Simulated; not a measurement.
# Ba2Cr2F8, r2SCAN: a self-consistent calculation at fixed positions

Program: an electronic-structure code (development build), plane waves with its own PAW datasets. The cell is a known structure type with other elements put in, at an estimated volume. It was generated, and needn't be a real material.

## Input

Lengths are in Å, energies in eV and positions fractional. Keys for the starting density, mixing and convergence are left out.

```yaml
crystal:
  lattice:
    - [4.20877615, 0.0, 0.0]
    - [2.10438807, -7.29039773, 0.0]
    - [0.0, 0.0, -5.85937581]
  atoms:
    - { symbol: Ba, position: [0.85232, 0.29536, 0.53862] }
    - { symbol: Ba, position: [0.14768, 0.70464, 0.03862] }
    - { symbol: Cr, position: [0.41301, 0.17398, 0.0] }
    - { symbol: Cr, position: [0.58699, 0.82602, 0.5] }
    - { symbol: F, position: [0.302, 0.396, 0.8003] }
    - { symbol: F, position: [0.698, 0.604, 0.3003] }
    - { symbol: F, position: [0.3331, 0.3338, 0.2708] }
    - { symbol: F, position: [0.6669, 0.6662, 0.7708] }
    - { symbol: F, position: [0.4709, 0.0582, 0.6744] }
    - { symbol: F, position: [0.5291, 0.9418, 0.1744] }
    - { symbol: F, position: [0.9225, 0.155, 0.9874] }
    - { symbol: F, position: [0.0775, 0.845, 0.4874] }
kpoints:
  mp_grid: { grid: [5, 3, 3], shift: [0.5, 0.5, 0.5] }
magnetization:
  spin_polarized: false
scf:
  occupations: { method: fermi_dirac }
  lower_state_search: "off"
hamiltonian:
  pseudopotentials: { kind: paw }
  xc: r2scan
basis:
  ecutwfc: 500
```

## Result

- Free energy: -25185.0126 eV per cell, -2098.7511 eV per atom (its zero depends on the PAW datasets)
- Energy extrapolated to zero smearing: -25184.7059 eV per cell
- Valence electrons: 104
- k-points at the start of the run: 16
- Spin: not polarised

Electrons near each atom are the smooth valence density's integral over a sphere (radii in Å: Ba 1.40, Cr 1.40, F 0.96). The spheres may overlap, only waves up to 11 Å⁻¹ are summed, and the values aren't ionic charges.

| Atom | Electrons |
|---|---|
| Ba 1 | 7.33 |
| Ba 2 | 7.33 |
| Cr 3 | 13.60 |
| Cr 4 | 13.60 |
| F 5 | 6.77 |
| F 6 | 6.77 |
| F 7 | 6.76 |
| F 8 | 6.76 |
| F 9 | 6.77 |
| F 10 | 6.77 |
| F 11 | 6.73 |
| F 12 | 6.73 |

Long-wave Fourier components of the smooth valence density, as its integral over the cell times exp(-iG·r), in electrons:

| h k l | d, Å | Re | Im |
|---|---|---|---|
| 0 1 0 | 7.290 | 9.94 | 0.00 |
| 0 1 1 | 4.567 | 4.07 | -18.7 |
| 0 1 -1 | 4.567 | -4.07 | -18.7 |
| 1 0 0 | 4.044 | -23.7 | 0.00 |
| 1 1 0 | 4.044 | -23.7 | 0.00 |
| 0 2 0 | 3.645 | -18.2 | 0.00 |
| 1 0 1 | 3.328 | 0.34 | -12.4 |
| 1 0 -1 | 3.328 | -0.34 | -12.4 |
| 1 1 1 | 3.328 | -0.34 | 12.4 |
| 1 1 -1 | 3.328 | 0.34 | 12.4 |
| 1 -1 0 | 3.182 | 6.65 | 0.00 |
| 1 2 0 | 3.182 | 6.65 | 0.00 |
| 0 2 1 | 3.095 | 5.95 | -24.3 |
| 0 2 -1 | 3.095 | -5.95 | -24.3 |

This state isn't known to be the ground state.
